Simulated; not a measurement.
# Sc5As4, a composed functional: a self-consistent calculation at fixed positions

Program: an electronic-structure code (development build), plane waves with its own PAW datasets. The cell is a known structure type with other elements put in, at an estimated volume. It was generated, and needn't be a real material.

## Input

Lengths are in Å, energies in eV and positions fractional. Keys for the starting density, mixing and convergence are left out.

```yaml
crystal:
  lattice:
    - [0.0, 0.0, 3.561461]
    - [5.087096, -5.087096, 1.78073]
    - [5.087096, 5.087096, -1.78073]
  atoms:
    - { symbol: Sc, position: [0.0, 0.0, 0.0] }
    - { symbol: As, position: [0.284, 0.7678, 0.3358] }
    - { symbol: As, position: [0.0518, 0.6642, 0.7678] }
    - { symbol: As, position: [0.716, 0.2322, 0.6642] }
    - { symbol: As, position: [0.9482, 0.3358, 0.2322] }
    - { symbol: Sc, position: [0.3682, 0.9368, 0.6732] }
    - { symbol: Sc, position: [0.305, 0.3268, 0.9368] }
    - { symbol: Sc, position: [0.6318, 0.0632, 0.3268] }
    - { symbol: Sc, position: [0.695, 0.6732, 0.0632] }
kpoints:
  mp_grid: { grid: [3, 2, 2], shift: [0, 0, 0] }
magnetization:
  spin_polarized: false
scf:
  occupations: { method: fermi_dirac }
hamiltonian:
  pseudopotentials: { kind: paw }
  xc:
    exchange: pbe
    correlation: pbe
    exx: { coeff: 0.46, omega: 0.111 }
basis:
  ecutwfc: 420
```

## Result

The hybrid ran on the mesh above. Its free energy and density were then corrected to a 5×3×3 mesh, by adding the change that a PBE run showed between the two meshes.

- Free energy: -30123.0578 eV per cell, -3347.0064 eV per atom (its zero depends on the PAW datasets)
- Valence electrons: 115
- k-points at the start of the run: 8
- Spin: not polarised

Electrons near each atom are the smooth valence density's integral over a sphere (radii in Å: Sc 1.40, As 1.40). The spheres may overlap, only waves up to 11 Å⁻¹ are summed, and the values aren't ionic charges.

| Atom | Electrons |
|---|---|
| Sc 1 | 9.59 |
| As 2 | 14.26 |
| As 3 | 14.26 |
| As 4 | 14.26 |
| As 5 | 14.26 |
| Sc 6 | 9.54 |
| Sc 7 | 9.54 |
| Sc 8 | 9.54 |
| Sc 9 | 9.54 |

Long-wave Fourier components of the smooth valence density, as its integral over the cell times exp(-iG·r), in electrons:

| h k l | d, Å | Re | Im |
|---|---|---|---|
| 0 0 1 | 7.194 | 7.46 | 0.00 |
| 0 1 0 | 7.194 | 7.47 | 0.00 |
| 0 1 1 | 5.087 | -8.86 | 0.00 |
| 0 1 -1 | 5.087 | -8.90 | 0.00 |
| 0 0 2 | 3.597 | -23.7 | 0.00 |
| 0 2 0 | 3.597 | -23.6 | 0.00 |
| 1 0 0 | 3.361 | 8.78 | 0.00 |
| 1 0 -1 | 3.361 | 8.78 | 0.00 |
| 1 1 0 | 3.361 | 8.78 | 0.00 |
| 1 1 -1 | 3.361 | 8.81 | 0.00 |
| 0 1 2 | 3.217 | -5.50 | 0.00 |
| 0 2 1 | 3.217 | 15.1 | 0.00 |
| 0 1 -2 | 3.217 | 15.0 | 0.00 |
| 0 2 -1 | 3.217 | -5.39 | 0.00 |

This state isn't known to be the ground state.
